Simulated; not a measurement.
# O4I4Pt2, RPBE: a self-consistent calculation at fixed positions

Program: an electronic-structure code (development build), plane waves with its own PAW datasets. The cell is a slab in vacuum. It was generated, and needn't be a real material.

## Input

Lengths are in Å, energies in eV and positions fractional. Keys for the starting density, mixing and convergence are left out.

```yaml
crystal:
  lattice:
    - [5.416165, 0.0, 0.0]
    - [-2.595435, 4.703861, 0.0]
    - [0.0, 0.0, 19.50577]
  atoms:
    - { symbol: O, position: [0.002686, 0.017687, 0.134012] }
    - { symbol: O, position: [0.015448, 0.034366, 0.394209] }
    - { symbol: O, position: [0.013278, 0.023358, 0.198453] }
    - { symbol: O, position: [0.011287, 0.036879, 0.458972] }
    - { symbol: I, position: [0.328998, 0.680614, 0.104145] }
    - { symbol: I, position: [0.3402, 0.698527, 0.366105] }
    - { symbol: I, position: [0.676125, 0.345429, 0.228474] }
    - { symbol: I, position: [0.682131, 0.378074, 0.48538] }
    - { symbol: Pt, position: [0.005371, 0.00503, 0.036269] }
    - { symbol: Pt, position: [0.001941, 0.02342, 0.298099] }
kpoints:
  mp_grid: { grid: [4, 4, 1], shift: [0.0, 0.0, 0.0] }
magnetization:
  spin_polarized: false
scf:
  occupations: { method: fermi_dirac }
  lower_state_search: "off"
hamiltonian:
  pseudopotentials: { kind: paw }
  xc: rpbe
basis:
  ecutwfc: 420
```

## Result

- Free energy: -57420.4138 eV per cell, -5742.0414 eV per atom (its zero depends on the PAW datasets)
- Energy extrapolated to zero smearing: -57420.1734 eV per cell
- Valence electrons: 128
- k-points at the start of the run: 10
- Spin: not polarised

Electrons near each atom are the smooth valence density's integral over a sphere (radii in Å: O 0.95, I 1.40, Pt 1.40). The spheres may overlap, only waves up to 11 Å⁻¹ are summed, and the values aren't ionic charges.

| Atom | Electrons |
|---|---|
| O 1 | 5.96 |
| O 2 | 5.97 |
| O 3 | 5.95 |
| O 4 | 5.75 |
| I 5 | 14.94 |
| I 6 | 14.93 |
| I 7 | 14.97 |
| I 8 | 14.91 |
| Pt 9 | 16.72 |
| Pt 10 | 16.94 |

Long-wave Fourier components of the smooth valence density, as its integral over the cell times exp(-iG·r), in electrons:

| h k l | d, Å | Re | Im |
|---|---|---|---|
| 0 0 1 | 19.506 | -4.92 | -77.0 |
| 0 0 2 | 9.753 | 5.14 | 0.37 |
| 0 0 3 | 6.502 | 0.28 | -22.1 |
| 0 0 4 | 4.876 | 7.90 | -10.3 |
| 1 0 0 | 4.742 | 24.1 | -0.93 |
| 0 1 0 | 4.704 | 21.5 | -1.67 |
| 1 -1 0 | 4.645 | 21.4 | 0.93 |
| 1 0 1 | 4.608 | 6.39 | -26.4 |
| 1 0 -1 | 4.608 | 13.8 | 2.14 |
| 0 1 1 | 4.573 | 13.5 | -4.23 |
| 0 1 -1 | 4.573 | 11.9 | 25.0 |
| 1 -1 1 | 4.519 | 13.0 | -0.80 |
| 1 -1 -1 | 4.519 | 3.99 | 22.7 |
| 1 0 2 | 4.265 | 2.54 | -1.09 |

This state isn't known to be the ground state.
